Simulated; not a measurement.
# Y2Ba2Ag2Se6, PBEsol with spin-orbit coupling: a self-consistent calculation at fixed positions

Program: an electronic-structure code (development build), plane waves with its own PAW datasets. The cell is a crystal's, with a point defect. It was generated, and needn't be a real material.

## Input

Lengths are in Å, energies in eV and positions fractional. Keys for the starting density, mixing and convergence are left out.

```yaml
crystal:
  lattice:
    - [4.438956, 0.04509, 0.156723]
    - [2.144672, -6.711824, 0.215999]
    - [-0.396804, 0.210051, -10.17824]
  atoms:
    - { symbol: "Y", position: [0.776359, 0.510296, 0.756838] }
    - { symbol: Ba, position: [0.268264, 0.49954, 0.234911] }
    - { symbol: Ba, position: [0.945794, 0.042847, 0.005837] }
    - { symbol: "Y", position: [0.055395, 0.992376, 0.511238] }
    - { symbol: Ag, position: [0.424157, 0.05882, 0.742141] }
    - { symbol: Ag, position: [0.525253, 0.900108, 0.260369] }
    - { symbol: Se, position: [0.384034, 0.284002, 0.927783] }
    - { symbol: Se, position: [0.632419, 0.718631, 0.437132] }
    - { symbol: Se, position: [0.617632, 0.710644, 0.066783] }
    - { symbol: Se, position: [0.346145, 0.259388, 0.572294] }
    - { symbol: Se, position: [0.121336, 0.817107, 0.749745] }
    - { symbol: Se, position: [0.945811, 0.169609, 0.254678] }
kpoints:
  mp_grid: { grid: [4, 3, 2], shift: [0.5, 0.0, 0.5] }
magnetization:
  noncollinear: true
  spin_orbit: true
scf:
  occupations: { method: fermi_dirac }
hamiltonian:
  pseudopotentials: { kind: paw_fr }
  xc: pbesol
basis:
  ecutwfc: 420
```

## Result

- Free energy: -66934.4834 eV per cell, -5577.8736 eV per atom (its zero depends on the PAW datasets)
- Energy extrapolated to zero smearing: -66934.4811 eV per cell
- Valence electrons: 176
- k-points at the start of the run: 12
- Spin: spinor wavefunctions, with every site's spin moment under 0.01 μB

Electrons near each atom are the smooth valence density's integral over a sphere (radii in Å: Y 1.40, Ba 1.40, Ag 1.40, Se 1.40). The spheres may overlap, only waves up to 11 Å⁻¹ are summed, and the values aren't ionic charges.

| Atom | Electrons |
|---|---|
| Y 1 | 8.59 |
| Ba 2 | 7.42 |
| Ba 3 | 7.64 |
| Y 4 | 8.94 |
| Ag 5 | 18.52 |
| Ag 6 | 18.48 |
| Se 7 | 15.25 |
| Se 8 | 15.31 |
| Se 9 | 15.22 |
| Se 10 | 15.29 |
| Se 11 | 15.19 |
| Se 12 | 15.21 |

Long-wave Fourier components of the smooth valence density, as its integral over the cell times exp(-iG·r), in electrons:

| h k l | d, Å | Re | Im |
|---|---|---|---|
| 0 0 1 | 10.151 | -2.49 | 2.77 |
| 0 1 0 | 6.729 | 32.7 | 3.09 |
| 0 1 -1 | 5.721 | -20.1 | -3.12 |
| 0 1 1 | 5.503 | 5.87 | -1.42 |
| 0 0 2 | 5.076 | -23.5 | -1.37 |
| 1 0 0 | 4.236 | -29.9 | -9.44 |
| 1 1 0 | 4.177 | -26.0 | -17.9 |
| 0 1 -2 | 4.137 | -18.4 | -2.29 |
| 1 0 -1 | 3.993 | -29.2 | 4.57 |
| 1 1 -1 | 3.982 | 28.4 | 8.49 |
| 0 1 2 | 3.972 | -20.2 | -5.01 |
| 1 0 1 | 3.831 | 23.1 | 5.18 |
| 1 1 1 | 3.754 | -18.5 | 2.54 |
| 0 0 3 | 3.384 | 1.45 | -0.10 |

This state isn't known to be the ground state.
